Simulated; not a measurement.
# S4Cu4Mg4I4, r2SCAN: a self-consistent calculation at fixed positions

Program: an electronic-structure code (development build), plane waves with its own PAW datasets. The cell is a known structure type with other elements put in, then strained and with its atoms displaced. It was generated, and needn't be a real material.

## Input

Lengths are in Å, energies in eV and positions fractional. Keys for the starting density, mixing and convergence are left out.

```yaml
crystal:
  lattice:
    - [6.925118, -0.048646, -0.002306]
    - [-0.056516, 8.054473, -0.062183]
    - [-0.002245, -0.052111, 6.748487]
  atoms:
    - { symbol: S, position: [0.114548, 0.141754, 0.29441] }
    - { symbol: S, position: [0.875771, 0.857365, 0.784573] }
    - { symbol: S, position: [0.390483, 0.637918, 0.804645] }
    - { symbol: S, position: [0.626171, 0.347563, 0.292441] }
    - { symbol: Cu, position: [0.411901, 0.106842, 0.365142] }
    - { symbol: Cu, position: [0.5753, 0.872163, 0.880517] }
    - { symbol: Cu, position: [0.077438, 0.64217, 0.921145] }
    - { symbol: Cu, position: [0.923612, 0.390416, 0.400348] }
    - { symbol: Mg, position: [0.013646, 0.037004, 0.020509] }
    - { symbol: Mg, position: [0.971008, 0.969562, 0.501744] }
    - { symbol: Mg, position: [0.487174, 0.519754, 0.534919] }
    - { symbol: Mg, position: [0.542489, 0.473389, 0.018643] }
    - { symbol: I, position: [0.41704, 0.117525, 0.769712] }
    - { symbol: I, position: [0.593849, 0.866907, 0.291619] }
    - { symbol: I, position: [0.091989, 0.621068, 0.24656] }
    - { symbol: I, position: [0.89669, 0.386624, 0.765725] }
kpoints:
  mp_grid: { grid: [3, 3, 3], shift: [0.0, 0.0, 0.5] }
magnetization:
  spin_polarized: false
scf:
  occupations: { method: fermi_dirac }
  lower_state_search: "off"
hamiltonian:
  pseudopotentials: { kind: paw }
  xc: r2scan
basis:
  ecutwfc: 500
```

## Result

- Free energy: -67975.7877 eV per cell, -4248.4867 eV per atom (its zero depends on the PAW datasets)
- Energy extrapolated to zero smearing: -67975.7877 eV per cell
- Valence electrons: 208
- k-points at the start of the run: 14
- Spin: not polarised

Electrons near each atom are the smooth valence density's integral over a sphere (radii in Å: S 1.32, Cu 1.40, Mg 1.40, I 1.40). The spheres may overlap, only waves up to 11 Å⁻¹ are summed, and the values aren't ionic charges.

| Atom | Electrons |
|---|---|
| S 1 | 5.70 |
| S 2 | 5.60 |
| S 3 | 5.63 |
| S 4 | 5.58 |
| Cu 5 | 18.81 |
| Cu 6 | 18.81 |
| Cu 7 | 18.92 |
| Cu 8 | 18.80 |
| Mg 9 | 9.16 |
| Mg 10 | 9.17 |
| Mg 11 | 9.11 |
| Mg 12 | 9.18 |
| I 13 | 15.19 |
| I 14 | 15.20 |
| I 15 | 15.34 |
| I 16 | 15.22 |

Long-wave Fourier components of the smooth valence density, as its integral over the cell times exp(-iG·r), in electrons:

| h k l | d, Å | Re | Im |
|---|---|---|---|
| 0 1 0 | 8.053 | 0.28 | 4.98 |
| 1 0 0 | 6.925 | -0.35 | 3.55 |
| 0 0 1 | 6.748 | 2.41 | -3.03 |
| 1 -1 0 | 5.287 | -36.3 | -4.53 |
| 1 1 0 | 5.214 | -35.4 | -3.82 |
| 0 1 -1 | 5.212 | 3.81 | 30.8 |
| 0 1 1 | 5.133 | -7.96 | 29.6 |
| 1 0 -1 | 4.835 | 6.90 | 1.17 |
| 1 0 1 | 4.831 | -3.21 | -8.45 |
| 1 -1 1 | 4.181 | -5.51 | 8.69 |
| 1 1 -1 | 4.147 | 2.98 | 13.8 |
| 1 -1 -1 | 4.143 | 1.18 | 5.20 |
| 1 1 1 | 4.105 | 4.28 | 20.4 |
| 0 2 0 | 4.027 | 31.0 | 0.24 |

This state isn't known to be the ground state.
